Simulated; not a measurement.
# Li2PbSiS4F6AgSn, a composed functional: a self-consistent calculation at fixed positions

Program: an electronic-structure code (development build), plane waves with its own PAW datasets. The cell is a stack of two films. It was generated, and needn't be a real material.

## Input

Lengths are in Å, energies in eV and positions fractional. Keys for the starting density, mixing and convergence are left out.

```yaml
crystal:
  lattice:
    - [5.442195, -0.159942, 0.014195]
    - [-2.588408, 4.97947, -0.085211]
    - [0.025972, -0.160689, 10.078936]
  atoms:
    - { symbol: Li, position: [0.23932, 0.031409, 0.498744] }
    - { symbol: Li, position: [0.943544, 0.361988, 0.241482] }
    - { symbol: Pb, position: [0.59199, 0.652803, 0.36101] }
    - { symbol: Si, position: [0.249466, 0.951159, 0.09602] }
    - { symbol: S, position: [0.478489, 0.130941, 0.264181] }
    - { symbol: S, position: [0.073895, 0.630456, 0.45981] }
    - { symbol: S, position: [0.22106, 0.601974, 0.064979] }
    - { symbol: S, position: [0.912374, 0.948244, 0.127248] }
    - { symbol: F, position: [0.488354, 0.628979, 0.741422] }
    - { symbol: F, position: [0.824672, 0.624267, 0.952067] }
    - { symbol: F, position: [0.85582, 0.181921, 0.71593] }
    - { symbol: F, position: [0.518461, 0.977526, 0.942849] }
    - { symbol: F, position: [0.117386, 0.845006, 0.722362] }
    - { symbol: F, position: [0.215873, 0.31146, 0.94963] }
    - { symbol: Ag, position: [0.144668, 0.577091, 0.842312] }
    - { symbol: Sn, position: [0.86229, 0.910896, 0.650437] }
kpoints:
  mp_grid: { grid: [4, 4, 2], shift: [0.5, 0.0, 0.0] }
magnetization:
  spin_polarized: false
scf:
  occupations: { method: fermi_dirac }
hamiltonian:
  pseudopotentials: { kind: paw }
  xc:
    exchange: { pbe: { weight: 1.0, kappa: 0.952, mu: 0.1191 } }
    correlation: { pbe: 1.0 }
basis:
  ecutwfc: 420
```

## Result

- Free energy: -34514.4524 eV per cell, -2157.1533 eV per atom (its zero depends on the PAW datasets)
- Energy extrapolated to zero smearing: -34514.3361 eV per cell
- Valence electrons: 123
- k-points at the start of the run: 16
- Spin: not polarised

Electrons near each atom are the smooth valence density's integral over a sphere (radii in Å: Li 1.40, Pb 1.40, Si 1.40, S 1.32, F 0.96, Ag 1.40, Sn 1.40). The spheres may overlap, only waves up to 11 Å⁻¹ are summed, and the values aren't ionic charges.

| Atom | Electrons |
|---|---|
| Li 1 | 3.22 |
| Li 2 | 3.08 |
| Pb 3 | 11.88 |
| Si 4 | 4.83 |
| S 5 | 5.48 |
| S 6 | 5.30 |
| S 7 | 5.73 |
| S 8 | 5.51 |
| F 9 | 6.71 |
| F 10 | 6.60 |
| F 11 | 6.93 |
| F 12 | 6.62 |
| F 13 | 6.87 |
| F 14 | 6.67 |
| Ag 15 | 18.43 |
| Sn 16 | 13.77 |

Long-wave Fourier components of the smooth valence density, as its integral over the cell times exp(-iG·r), in electrons:

| h k l | d, Å | Re | Im |
|---|---|---|---|
| 0 0 1 | 10.075 | 13.9 | 24.7 |
| 0 0 2 | 5.037 | -11.3 | 14.0 |
| 0 1 0 | 4.899 | -6.24 | 28.3 |
| 1 -1 0 | 4.764 | -0.96 | 12.6 |
| 1 0 0 | 4.755 | 14.6 | -6.14 |
| 0 1 -1 | 4.462 | 0.69 | -2.47 |
| 0 1 1 | 4.352 | -18.6 | -5.19 |
| 1 -1 1 | 4.341 | -25.9 | -3.15 |
| 1 0 -1 | 4.318 | -3.05 | -33.2 |
| 1 0 1 | 4.283 | 9.14 | 4.42 |
| 1 -1 -1 | 4.273 | -3.84 | 9.78 |
| 0 1 -2 | 3.569 | 4.86 | 26.1 |
| 1 -1 2 | 3.497 | -1.39 | -22.0 |
| 1 0 -2 | 3.476 | -13.4 | 7.04 |

This state isn't known to be the ground state.
